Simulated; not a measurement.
# Ag5Ba2LaS6, a composed functional: a self-consistent calculation at fixed positions

Program: an electronic-structure code (development build), plane waves with its own PAW datasets. The cell matches entry 8103408 of the Crystallography Open Database, at 0.992 times its volume per atom.

## Input

Lengths are in Å, energies in eV and positions fractional. Keys for the starting density, mixing and convergence are left out.

```yaml
crystal:
  lattice:
    - [0.0, 4.217285, 0.0]
    - [6.935235, -2.108643, 0.0]
    - [0.937625, 0.0, -11.142558]
  atoms:
    - { symbol: Ag, position: [0.01946, 0.03892, 0.7454] }
    - { symbol: Ag, position: [0.98054, 0.96108, 0.2546] }
    - { symbol: Ag, position: [0.0, 0.0, 0.0] }
    - { symbol: Ba, position: [0.25106, 0.50212, 0.29239] }
    - { symbol: Ba, position: [0.74894, 0.49788, 0.70761] }
    - { symbol: La, position: [0.5, 0.0, 0.5] }
    - { symbol: S, position: [0.157, 0.314, 0.8984] }
    - { symbol: S, position: [0.843, 0.686, 0.1016] }
    - { symbol: S, position: [0.1336, 0.2672, 0.5515] }
    - { symbol: S, position: [0.8664, 0.7328, 0.4485] }
    - { symbol: Ag, position: [0.3505, 0.701, 0.96514] }
    - { symbol: Ag, position: [0.6495, 0.299, 0.03486] }
    - { symbol: S, position: [0.4136, 0.8272, 0.7437] }
    - { symbol: S, position: [0.5864, 0.1728, 0.2563] }
kpoints:
  mp_grid: { grid: [5, 3, 2], shift: [0.5, 0.5, 0.0] }
magnetization:
  spin_polarized: false
scf:
  occupations: { method: fermi_dirac }
  lower_state_search: "off"
hamiltonian:
  pseudopotentials: { kind: paw }
  xc:
    exchange: { pbe: { weight: 1.0, kappa: 0.496, mu: 0.106 } }
    correlation: pbe
basis:
  ecutwfc: 420
```

## Result

- Free energy: -60549.5529 eV per cell, -4324.9681 eV per atom (its zero depends on the PAW datasets)
- Energy extrapolated to zero smearing: -60549.5526 eV per cell
- Valence electrons: 162
- k-points at the start of the run: 16
- Spin: not polarised

Electrons near each atom are the smooth valence density's integral over a sphere (radii in Å: Ag 1.40, Ba 1.40, La 1.40, S 1.32). The spheres may overlap, only waves up to 11 Å⁻¹ are summed, and the values aren't ionic charges.

| Atom | Electrons |
|---|---|
| Ag 1 | 18.08 |
| Ag 2 | 18.08 |
| Ag 3 | 18.17 |
| Ba 4 | 7.35 |
| Ba 5 | 7.35 |
| La 6 | 8.20 |
| S 7 | 5.35 |
| S 8 | 5.35 |
| S 9 | 5.32 |
| S 10 | 5.32 |
| Ag 11 | 18.01 |
| Ag 12 | 18.01 |
| S 13 | 5.33 |
| S 14 | 5.33 |

Long-wave Fourier components of the smooth valence density, as its integral over the cell times exp(-iG·r), in electrons:

| h k l | d, Å | Re | Im |
|---|---|---|---|
| 0 0 1 | 11.143 | 36.2 | 0.00 |
| 0 1 0 | 6.911 | 33.4 | 0.00 |
| 0 1 1 | 6.107 | 0.51 | 0.00 |
| 0 1 -1 | 5.664 | -1.63 | 0.00 |
| 0 0 2 | 5.571 | 10.3 | 0.00 |
| 0 1 2 | 4.527 | -22.3 | 0.00 |
| 0 1 -2 | 4.170 | -2.32 | 0.00 |
| 1 0 0 | 4.034 | 23.7 | 0.00 |
| 1 -1 0 | 4.034 | 23.7 | 0.00 |
| 1 0 1 | 3.823 | 9.64 | 0.00 |
| 1 -1 -1 | 3.823 | 9.64 | 0.00 |
| 1 0 -1 | 3.764 | -7.10 | 0.00 |
| 1 -1 1 | 3.764 | -7.10 | 0.00 |
| 0 0 3 | 3.714 | 35.3 | 0.00 |

This state isn't known to be the ground state.
